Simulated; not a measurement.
# Cl2N2Zr2, PBE: a self-consistent calculation at fixed positions

Program: an electronic-structure code (development build), plane waves with its own PAW datasets. The cell is strained, with displaced atoms. It was generated, and needn't be a real material. It carries a charge of -1 e.

## Input

Lengths are in Å, energies in eV and positions fractional. Keys for the starting density, mixing and convergence are left out.

```yaml
crystal:
  lattice:
    - [1.836348, 3.10528, 0.014221]
    - [-1.879874, 3.13041, 0.050495]
    - [-0.078333, -1.982931, 9.654876]
  atoms:
    - { symbol: Cl, position: [0.391563, 0.365503, 0.167219] }
    - { symbol: Cl, position: [0.62949, 0.587673, 0.834864] }
    - { symbol: "N", position: [0.184145, 0.209171, 0.62266] }
    - { symbol: "N", position: [0.771477, 0.822572, 0.390001] }
    - { symbol: Zr, position: [0.062066, 0.141065, 0.343682] }
    - { symbol: Zr, position: [0.87564, 0.867657, 0.63845] }
kpoints:
  mp_grid: { grid: [6, 6, 2], shift: [0.0, 0.0, 0.5] }
magnetization:
  spin_polarized: false
scf:
  occupations: { method: fermi_dirac }
  lower_state_search: "off"
hamiltonian:
  pseudopotentials: { kind: paw }
  xc: pbe
total_charge: -1
basis:
  ecutwfc: 420
```

## Result

- Free energy: -11294.7892 eV per cell, -1882.4649 eV per atom (its zero depends on the PAW datasets)
- Energy extrapolated to zero smearing: -11294.7462 eV per cell
- Valence electrons: 49
- k-points at the start of the run: 36
- Spin: not polarised

Electrons near each atom are the smooth valence density's integral over a sphere (radii in Å: Cl 1.28, N 1.02, Zr 1.40). The spheres may overlap, only waves up to 11 Å⁻¹ are summed, and the values aren't ionic charges.

| Atom | Electrons |
|---|---|
| Cl 1 | 6.35 |
| Cl 2 | 6.30 |
| N 3 | 5.00 |
| N 4 | 5.00 |
| Zr 5 | 10.34 |
| Zr 6 | 10.35 |

Long-wave Fourier components of the smooth valence density, as the integral over the cell of the density times exp(-iG·r), in electrons:

| h k l | d, Å | Re | Im |
|---|---|---|---|
| 0 0 1 | 9.674 | -13.9 | -0.46 |
| 0 0 2 | 4.837 | -9.12 | -0.47 |
| 0 0 3 | 3.224 | 8.44 | 1.71 |
| 0 1 0 | 3.201 | 4.97 | -1.36 |
| 1 0 0 | 3.152 | 6.60 | 2.67 |
| 0 1 -1 | 3.117 | -2.61 | 0.39 |
| 1 0 -1 | 3.104 | -5.21 | -1.27 |
| 1 1 -1 | 3.093 | 4.30 | 0.59 |
| 1 1 0 | 3.060 | -3.45 | 0.07 |
| 0 1 1 | 2.966 | -15.6 | -1.60 |
| 1 0 1 | 2.901 | -13.8 | -1.91 |
| 1 1 -2 | 2.843 | -13.5 | -0.78 |
| 1 0 -2 | 2.791 | 4.18 | 0.37 |
| 0 1 -2 | 2.778 | 2.52 | 2.21 |

This state isn't known to be the ground state.
